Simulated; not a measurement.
# Bi2Ba2S8B2, PBE: a self-consistent calculation at fixed positions

Program: an electronic-structure code (development build), plane waves with its own PAW datasets. The cell is a slab in vacuum. It was generated, and needn't be a real material.

## Input

Lengths are in Å, energies in eV and positions fractional. Keys for the starting density, mixing and convergence are left out.

```yaml
crystal:
  lattice:
    - [7.605556, 0.0, 0.0]
    - [1.558217, -8.032423, 0.0]
    - [0.0, 0.0, 22.5042547]
  atoms:
    - { symbol: Bi, position: [0.280596, 0.80452, 0.46253998] }
    - { symbol: Bi, position: [0.751701, 0.999795, 0.47538848] }
    - { symbol: Ba, position: [0.762296, 0.415413, 0.54963788] }
    - { symbol: Ba, position: [0.281387, 0.375642, 0.37770636] }
    - { symbol: S, position: [0.541089, 0.625648, 0.42261342] }
    - { symbol: S, position: [0.460447, 0.125743, 0.49941768] }
    - { symbol: S, position: [0.377855, 0.682773, 0.57676871] }
    - { symbol: S, position: [0.706693, 0.803178, 0.60011426] }
    - { symbol: S, position: [0.091916, 0.587214, 0.49319837] }
    - { symbol: S, position: [0.954726, 0.050567, 0.57748982] }
    - { symbol: S, position: [0.947967, 0.234834, 0.43812155] }
    - { symbol: S, position: [0.147515, 0.424745, 0.61767868] }
    - { symbol: B, position: [0.191954, 0.553186, 0.56086981] }
    - { symbol: B, position: [0.935891, 0.919434, 0.62229365] }
kpoints:
  mp_grid: { grid: [3, 3, 1], shift: [0.5, 0.0, 0.0] }
magnetization:
  spin_polarized: false
scf:
  occupations: { method: cold, width: 0.0827 }
  lower_state_search: "off"
hamiltonian:
  pseudopotentials: { kind: paw }
  xc: pbe
efield:
  axis: 3
  dipole_correction: true
  amplitude: -0.246
basis:
  ecutwfc: 420
```

## Result

- Free energy: -44223.9759 eV per cell, -3158.8554 eV per atom (its zero depends on the PAW datasets)
- Energy extrapolated to zero smearing: -44223.9759 eV per cell
- Valence electrons: 104
- k-points at the start of the run: 5
- Spin: not polarised

Electrons near each atom are the smooth valence density's integral over a sphere (radii in Å: Bi 1.40, Ba 1.40, S 1.32, B 1.15). The spheres may overlap, only waves up to 11 Å⁻¹ are summed, and the values aren't ionic charges.

| Atom | Electrons |
|---|---|
| Bi 1 | 12.80 |
| Bi 2 | 12.77 |
| Ba 3 | 7.32 |
| Ba 4 | 7.28 |
| S 5 | 5.29 |
| S 6 | 5.27 |
| S 7 | 5.27 |
| S 8 | 5.08 |
| S 9 | 5.64 |
| S 10 | 5.80 |
| S 11 | 5.18 |
| S 12 | 5.46 |
| B 13 | 3.48 |
| B 14 | 3.10 |

Long-wave Fourier components of the smooth valence density, as the integral over the cell of the density times exp(-iG·r), in electrons:

| h k l | d, Å | Re | Im |
|---|---|---|---|
| 0 0 1 | 22.504 | -92.4 | 1.71 |
| 0 0 2 | 11.252 | 63.4 | -1.60 |
| 0 1 0 | 8.032 | 0.49 | 8.32 |
| 0 1 1 | 7.565 | -6.60 | -8.17 |
| 0 1 -1 | 7.565 | 1.18 | -8.65 |
| 0 0 3 | 7.501 | -30.3 | -1.20 |
| 1 0 0 | 7.466 | 2.19 | -3.29 |
| 1 0 1 | 7.087 | -7.53 | 7.32 |
| 1 0 -1 | 7.087 | 4.69 | -4.47 |
| 0 1 2 | 6.538 | 12.5 | 9.64 |
| 0 1 -2 | 6.538 | 3.23 | 6.83 |
| 1 0 2 | 6.221 | 8.81 | -5.91 |
| 1 0 -2 | 6.221 | -9.55 | 11.4 |
| 1 1 0 | 6.076 | 9.52 | 8.01 |

This state isn't known to be the ground state.
